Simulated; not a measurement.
# Be4Sr2N4Fe2Li2P2, PBE: a self-consistent calculation at fixed positions

Program: an electronic-structure code (development build), plane waves with its own PAW datasets. The cell is a stack of two films. It was generated, and needn't be a real material.

## Input

Lengths are in Å, energies in eV and positions fractional. Keys for the starting density, mixing and convergence are left out.

```yaml
crystal:
  lattice:
    - [5.534203, -0.058734, -0.040774]
    - [-0.080897, -5.330839, -0.175043]
    - [-0.052378, 0.243278, 7.311973]
  atoms:
    - { symbol: Be, position: [0.250799, 0.144805, 0.328445] }
    - { symbol: Be, position: [0.89065, 0.504954, 0.459408] }
    - { symbol: Be, position: [0.75599, 0.621654, 0.071108] }
    - { symbol: Be, position: [0.618264, 0.754576, 0.458721] }
    - { symbol: Sr, position: [0.256678, 0.624627, 0.197188] }
    - { symbol: Sr, position: [0.755021, 0.122077, 0.197484] }
    - { symbol: "N", position: [0.745948, 0.632554, 0.287322] }
    - { symbol: "N", position: [0.42066, 0.962063, 0.460982] }
    - { symbol: "N", position: [0.259269, 0.122292, 0.119088] }
    - { symbol: "N", position: [0.083634, 0.295933, 0.455544] }
    - { symbol: Fe, position: [0.05189, 0.446686, 0.874555] }
    - { symbol: Fe, position: [0.053365, 0.945597, 0.862357] }
    - { symbol: Li, position: [0.817525, 0.710191, 0.696998] }
    - { symbol: Li, position: [0.295218, 0.197863, 0.684412] }
    - { symbol: P, position: [0.287631, 0.714048, 0.687033] }
    - { symbol: P, position: [0.812976, 0.219389, 0.692246] }
kpoints:
  mp_grid: { grid: [3, 4, 3], shift: [0.5, 0.0, 0.5] }
magnetization:
  spin_polarized: false
scf:
  occupations: { method: fermi_dirac }
  lower_state_search: "off"
hamiltonian:
  pseudopotentials: { kind: paw }
  xc: pbe
basis:
  ecutwfc: 420
```

## Result

- Free energy: -19876.4544 eV per cell, -1242.2784 eV per atom (its zero depends on the PAW datasets)
- Energy extrapolated to zero smearing: -19876.2883 eV per cell
- Valence electrons: 96
- k-points at the start of the run: 19
- Spin: not polarised

Electrons near each atom are the smooth valence density's integral over a sphere (radii in Å: Be 1.31, Sr 1.40, N 1.02, Fe 1.40, Li 1.40, P 1.39). The spheres may overlap, only waves up to 11 Å⁻¹ are summed, and the values aren't ionic charges.

| Atom | Electrons |
|---|---|
| Be 1 | 4.37 |
| Be 2 | 3.46 |
| Be 3 | 2.49 |
| Be 4 | 3.72 |
| Sr 5 | 8.20 |
| Sr 6 | 8.14 |
| N 7 | 5.10 |
| N 8 | 4.88 |
| N 9 | 4.74 |
| N 10 | 4.98 |
| Fe 11 | 15.89 |
| Fe 12 | 15.85 |
| Li 13 | 3.52 |
| Li 14 | 3.26 |
| P 15 | 4.49 |
| P 16 | 4.51 |

Long-wave Fourier components of the smooth valence density, as its integral over the cell times exp(-iG·r), in electrons:

| h k l | d, Å | Re | Im |
|---|---|---|---|
| 0 0 1 | 7.300 | 11.6 | 5.64 |
| 1 0 0 | 5.534 | 27.7 | -12.3 |
| 0 1 0 | 5.323 | 2.03 | -1.64 |
| 0 1 -1 | 4.442 | -0.39 | -0.61 |
| 1 0 -1 | 4.442 | 10.6 | -25.4 |
| 1 0 1 | 4.378 | 23.6 | 14.2 |
| 0 1 1 | 4.172 | -1.06 | 0.60 |
| 1 -1 0 | 3.846 | -5.39 | 4.58 |
| 1 1 0 | 3.826 | -5.33 | -5.80 |
| 0 0 2 | 3.650 | -12.8 | 14.7 |
| 1 1 -1 | 3.473 | 6.01 | 6.25 |
| 1 -1 1 | 3.456 | 5.28 | 0.39 |
| 1 -1 -1 | 3.352 | -2.93 | -3.82 |
| 1 1 1 | 3.311 | 6.85 | 7.61 |

This state isn't known to be the ground state.
